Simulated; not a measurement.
# Os2Sb4, r2SCANh: a self-consistent calculation at fixed positions

Program: an electronic-structure code (development build), plane waves with its own PAW datasets. The cell matches entry 9009918 of the Crystallography Open Database, at 1.031 times its volume per atom.

## Input

Lengths are in Å, energies in eV and positions fractional. Keys for the starting density, mixing and convergence are left out.

```yaml
crystal:
  lattice:
    - [6.00108, 0.0, 0.0]
    - [0.0, 6.754813, 0.0]
    - [0.0, 0.0, 3.243316]
  atoms:
    - { symbol: Os, position: [0.0, 0.0, 0.0] }
    - { symbol: Os, position: [0.5, 0.5, 0.5] }
    - { symbol: Sb, position: [0.1848, 0.3596, 0.0] }
    - { symbol: Sb, position: [0.8152, 0.6404, 0.0] }
    - { symbol: Sb, position: [0.6848, 0.1404, 0.5] }
    - { symbol: Sb, position: [0.3152, 0.8596, 0.5] }
kpoints:
  mp_grid: { grid: [2, 2, 4], shift: [0, 0, 0] }
magnetization:
  spin_polarized: false
scf:
  occupations: { method: methfessel_paxton, width: 0.2284 }
hamiltonian:
  pseudopotentials: { kind: paw }
  xc: r2scanh
basis:
  ecutwfc: 500
```

## Result

The hybrid ran on the mesh above. Its free energy and density were then corrected to a 3×3×6 mesh, by adding the change that an r2SCAN run showed between the two meshes.

- Free energy: -48789.0147 eV per cell, -8131.5024 eV per atom (its zero depends on the PAW datasets)
- Valence electrons: 92
- k-points at the start of the run: 12
- Spin: not polarised

Electrons near each atom are the smooth valence density's integral over a sphere (radii in Å: Os 1.40, Sb 1.40). The spheres may overlap, only waves up to 11 Å⁻¹ are summed, and the values aren't ionic charges.

| Atom | Electrons |
|---|---|
| Os 1 | 14.97 |
| Os 2 | 14.97 |
| Sb 3 | 13.23 |
| Sb 4 | 13.23 |
| Sb 5 | 13.23 |
| Sb 6 | 13.23 |

Long-wave Fourier components of the smooth valence density, as its integral over the cell times exp(-iG·r), in electrons:

| h k l | d, Å | Re | Im |
|---|---|---|---|
| 1 1 0 | 4.486 | 13.0 | 0.00 |
| 1 -1 0 | 4.486 | 13.0 | 0.00 |
| 0 2 0 | 3.377 | 12.9 | 0.00 |
| 2 0 0 | 3.001 | -5.99 | 0.00 |
| 1 2 0 | 2.943 | 31.2 | 0.00 |
| 1 -2 0 | 2.943 | -31.2 | 0.00 |
| 0 1 1 | 2.924 | -4.27 | 0.00 |
| 0 1 -1 | 2.924 | -4.27 | 0.00 |
| 1 0 1 | 2.853 | 31.1 | 0.00 |
| 1 0 -1 | 2.853 | 31.1 | 0.00 |
| 2 1 0 | 2.742 | -18.5 | 0.00 |
| 2 -1 0 | 2.742 | 18.5 | 0.00 |
| 1 1 1 | 2.628 | -22.3 | 0.00 |
| 1 1 -1 | 2.628 | -22.3 | 0.00 |

This state isn't known to be the ground state.
